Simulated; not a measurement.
# Y2O2Ca2, r2SCAN: a self-consistent calculation at fixed positions

Program: an electronic-structure code (development build), plane waves with its own PAW datasets. The cell is a known structure type with other elements put in, at an estimated volume, with no exact symmetry. It was generated, and needn't be a real material.

## Input

Lengths are in Å, energies in eV and positions fractional. Keys for the starting density, mixing and convergence are left out.

```yaml
crystal:
  lattice:
    - [3.89423789, 0.03930467, -0.01526068]
    - [0.03930467, 3.97221008, 0.10496025]
    - [-0.02872775, 0.19757593, 7.41288288]
  atoms:
    - { symbol: "Y", position: [0.000328, 0.485559, 0.168969] }
    - { symbol: "Y", position: [0.499443, 0.012778, 0.837627] }
    - { symbol: O, position: [0.008167, 0.999815, 0.993035] }
    - { symbol: O, position: [0.465752, 0.509761, 0.001741] }
    - { symbol: Ca, position: [0.97044, 0.496305, 0.599324] }
    - { symbol: Ca, position: [0.524808, 0.000553, 0.35166] }
kpoints:
  mp_grid: { grid: [5, 5, 3], shift: [0.0, 0.0, 0.0] }
magnetization:
  spin_polarized: false
scf:
  occupations: { method: fermi_dirac }
  lower_state_search: "off"
hamiltonian:
  pseudopotentials: { kind: paw }
  xc: r2scan
basis:
  ecutwfc: 500
```

## Result

- Free energy: -12503.1605 eV per cell, -2083.8601 eV per atom (its zero depends on the PAW datasets)
- Energy extrapolated to zero smearing: -12503.1006 eV per cell
- Valence electrons: 54
- k-points at the start of the run: 38
- Spin: not polarised

Electrons near each atom are the smooth valence density's integral over a sphere (radii in Å: Y 1.40, O 0.95, Ca 1.40). The spheres may overlap, only waves up to 11 Å⁻¹ are summed, and the values aren't ionic charges.

| Atom | Electrons |
|---|---|
| Y 1 | 9.04 |
| Y 2 | 8.99 |
| O 3 | 5.72 |
| O 4 | 5.72 |
| Ca 5 | 8.60 |
| Ca 6 | 8.66 |

Long-wave Fourier components of the smooth valence density, as its integral over the cell times exp(-iG·r), in electrons:

| h k l | d, Å | Re | Im |
|---|---|---|---|
| 0 0 1 | 7.405 | 8.45 | -1.96 |
| 0 1 0 | 3.967 | 0.05 | -0.97 |
| 1 0 0 | 3.894 | 0.04 | 0.85 |
| 0 0 2 | 3.702 | 4.26 | 0.72 |
| 0 1 1 | 3.577 | 1.55 | 2.23 |
| 1 0 -1 | 3.458 | -1.46 | -1.00 |
| 1 0 1 | 3.434 | -1.26 | -4.61 |
| 0 1 -1 | 3.422 | 1.52 | -2.26 |
| 1 1 0 | 2.808 | -11.2 | 0.14 |
| 0 1 2 | 2.782 | -2.95 | 19.4 |
| 1 -1 0 | 2.751 | -11.1 | 0.94 |
| 1 0 -2 | 2.695 | 2.64 | 16.1 |
| 1 0 2 | 2.672 | 2.93 | -18.0 |
| 1 1 1 | 2.653 | 11.1 | 2.04 |

This state isn't known to be the ground state.
